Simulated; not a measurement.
# TlCs2F6Bi, PBE: a self-consistent calculation at fixed positions

Program: an electronic-structure code (development build), plane waves with its own PAW datasets. The cell is strained, with displaced atoms. It was generated, and needn't be a real material.

## Input

Lengths are in Å, energies in eV and positions fractional. Keys for the starting density, mixing and convergence are left out.

```yaml
crystal:
  lattice:
    - [-0.081217, 5.079615, 4.681262]
    - [4.879899, -0.008621, 4.608666]
    - [4.92424, 5.05136, -0.052962]
  atoms:
    - { symbol: Tl, position: [0.492944, 0.500914, 0.510257] }
    - { symbol: Cs, position: [0.265613, 0.256438, 0.242292] }
    - { symbol: Cs, position: [0.749054, 0.724303, 0.76604] }
    - { symbol: F, position: [0.772802, 0.221067, 0.236632] }
    - { symbol: F, position: [0.247873, 0.815937, 0.1901] }
    - { symbol: F, position: [0.223712, 0.765626, 0.750334] }
    - { symbol: F, position: [0.780777, 0.226833, 0.782951] }
    - { symbol: F, position: [0.239695, 0.230811, 0.77193] }
    - { symbol: F, position: [0.767735, 0.782016, 0.248099] }
    - { symbol: Bi, position: [0.986265, 0.003622, 0.008299] }
kpoints:
  mp_grid: { grid: [3, 3, 3], shift: [0.0, 0.5, 0.5] }
magnetization:
  spin_polarized: false
scf:
  occupations: { method: fermi_dirac, width: 0.1309 }
  lower_state_search: "off"
hamiltonian:
  pseudopotentials: { kind: paw }
  xc: pbe
basis:
  ecutwfc: 420
```

## Result

- Free energy: -40039.6866 eV per cell, -4003.9687 eV per atom (its zero depends on the PAW datasets)
- Energy extrapolated to zero smearing: -40039.6866 eV per cell
- Valence electrons: 88
- k-points at the start of the run: 14
- Spin: not polarised

Electrons near each atom are the smooth valence density's integral over a sphere (radii in Å: Tl 1.40, Cs 1.40, F 0.96, Bi 1.40). The spheres may overlap, only waves up to 11 Å⁻¹ are summed, and the values aren't ionic charges.

| Atom | Electrons |
|---|---|
| Tl 1 | 11.17 |
| Cs 2 | 6.68 |
| Cs 3 | 6.68 |
| F 4 | 6.68 |
| F 5 | 6.67 |
| F 6 | 6.66 |
| F 7 | 6.69 |
| F 8 | 6.69 |
| F 9 | 6.73 |
| Bi 10 | 12.77 |

Long-wave Fourier components of the smooth valence density, as its integral over the cell times exp(-iG·r), in electrons:

| h k l | d, Å | Re | Im |
|---|---|---|---|
| 1 0 0 | 5.713 | 5.24 | 0.37 |
| 0 0 1 | 5.671 | 7.68 | 0.36 |
| 0 1 0 | 5.596 | 7.74 | -0.77 |
| 1 1 1 | 5.585 | 6.47 | -0.11 |
| 1 0 1 | 5.070 | 23.8 | 0.63 |
| 0 1 1 | 4.941 | 22.9 | -4.93 |
| 1 1 0 | 4.670 | 22.6 | -0.51 |
| 1 -1 0 | 3.551 | 14.5 | 0.54 |
| 1 1 2 | 3.526 | 13.9 | -4.59 |
| 2 1 1 | 3.442 | 13.5 | 6.11 |
| 1 0 -1 | 3.439 | 12.4 | -0.31 |
| 0 1 -1 | 3.428 | 14.8 | 3.25 |
| 1 2 1 | 3.351 | 12.4 | -2.84 |
| 2 0 1 | 3.043 | -0.24 | 1.34 |

This state isn't known to be the ground state.
